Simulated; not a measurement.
# Ni8H2La2, a composed functional: a self-consistent calculation at fixed positions

Program: an electronic-structure code (development build), plane waves with its own PAW datasets. The cell is a known structure type with other elements put in, then strained and with its atoms displaced. It was generated, and needn't be a real material.

## Input

Lengths are in Å, energies in eV and positions fractional. Keys for the starting density, mixing and convergence are left out.

```yaml
crystal:
  lattice:
    - [2.270326, 3.96352, -0.017633]
    - [-2.306328, 3.984306, -0.002869]
    - [-0.022788, -0.018269, 7.036535]
  atoms:
    - { symbol: Ni, position: [0.340731, 0.342465, 0.990696] }
    - { symbol: Ni, position: [0.647999, 0.680271, 0.01943] }
    - { symbol: H, position: [0.357076, 0.311864, 0.502748] }
    - { symbol: H, position: [0.675734, 0.646623, 0.502083] }
    - { symbol: La, position: [0.003661, 0.999186, 0.010619] }
    - { symbol: Ni, position: [0.491573, 0.494166, 0.291091] }
    - { symbol: Ni, position: [0.465813, 0.014542, 0.27624] }
    - { symbol: Ni, position: [0.99123, 0.475367, 0.304694] }
    - { symbol: Ni, position: [0.026074, 0.510206, 0.706542] }
    - { symbol: Ni, position: [0.494225, 0.025674, 0.70882] }
    - { symbol: Ni, position: [0.505655, 0.494224, 0.698306] }
    - { symbol: La, position: [0.960094, 0.034873, 0.500648] }
kpoints:
  mp_grid: { grid: [5, 5, 3], shift: [0.0, 0.5, 0.0] }
magnetization:
  spin_polarized: false
scf:
  occupations: { method: fermi_dirac }
  lower_state_search: "off"
hamiltonian:
  pseudopotentials: { kind: paw }
  xc: { exchange: b88, correlation: pbe }
basis:
  ecutwfc: 420
```

## Result

- Free energy: -59363.1902 eV per cell, -4946.9325 eV per atom (its zero depends on the PAW datasets)
- Energy extrapolated to zero smearing: -59363.0770 eV per cell
- Valence electrons: 168
- k-points at the start of the run: 38
- Spin: not polarised

Electrons near each atom are the smooth valence density's integral over a sphere (radii in Å: Ni 1.38, H 0.66, La 1.40). The spheres may overlap, only waves up to 11 Å⁻¹ are summed, and the values aren't ionic charges.

| Atom | Electrons |
|---|---|
| Ni 1 | 18.21 |
| Ni 2 | 18.19 |
| H 3 | 0.66 |
| H 4 | 0.64 |
| La 5 | 8.72 |
| Ni 6 | 18.35 |
| Ni 7 | 18.39 |
| Ni 8 | 18.39 |
| Ni 9 | 18.33 |
| Ni 10 | 18.35 |
| Ni 11 | 18.42 |
| La 12 | 8.83 |

Long-wave Fourier components of the smooth valence density, as its integral over the cell times exp(-iG·r), in electrons:

| h k l | d, Å | Re | Im |
|---|---|---|---|
| 0 0 1 | 7.036 | 4.83 | -1.91 |
| 0 1 0 | 3.982 | -34.2 | -6.69 |
| 1 1 0 | 3.974 | -31.6 | 2.21 |
| 1 0 0 | 3.950 | -36.6 | -4.85 |
| 0 0 2 | 3.518 | -34.1 | -5.07 |
| 0 1 1 | 3.470 | -2.02 | 3.19 |
| 1 1 -1 | 3.468 | 4.87 | -0.04 |
| 0 1 -1 | 3.461 | -2.51 | 4.43 |
| 1 0 -1 | 3.457 | -11.3 | -1.74 |
| 1 1 1 | 3.452 | -16.4 | -0.09 |
| 1 0 1 | 3.433 | -8.57 | -0.43 |
| 1 1 -2 | 2.641 | 17.0 | -0.30 |
| 0 1 2 | 2.640 | 17.4 | 2.34 |
| 1 0 -2 | 2.638 | 11.4 | -1.40 |

This state isn't known to be the ground state.
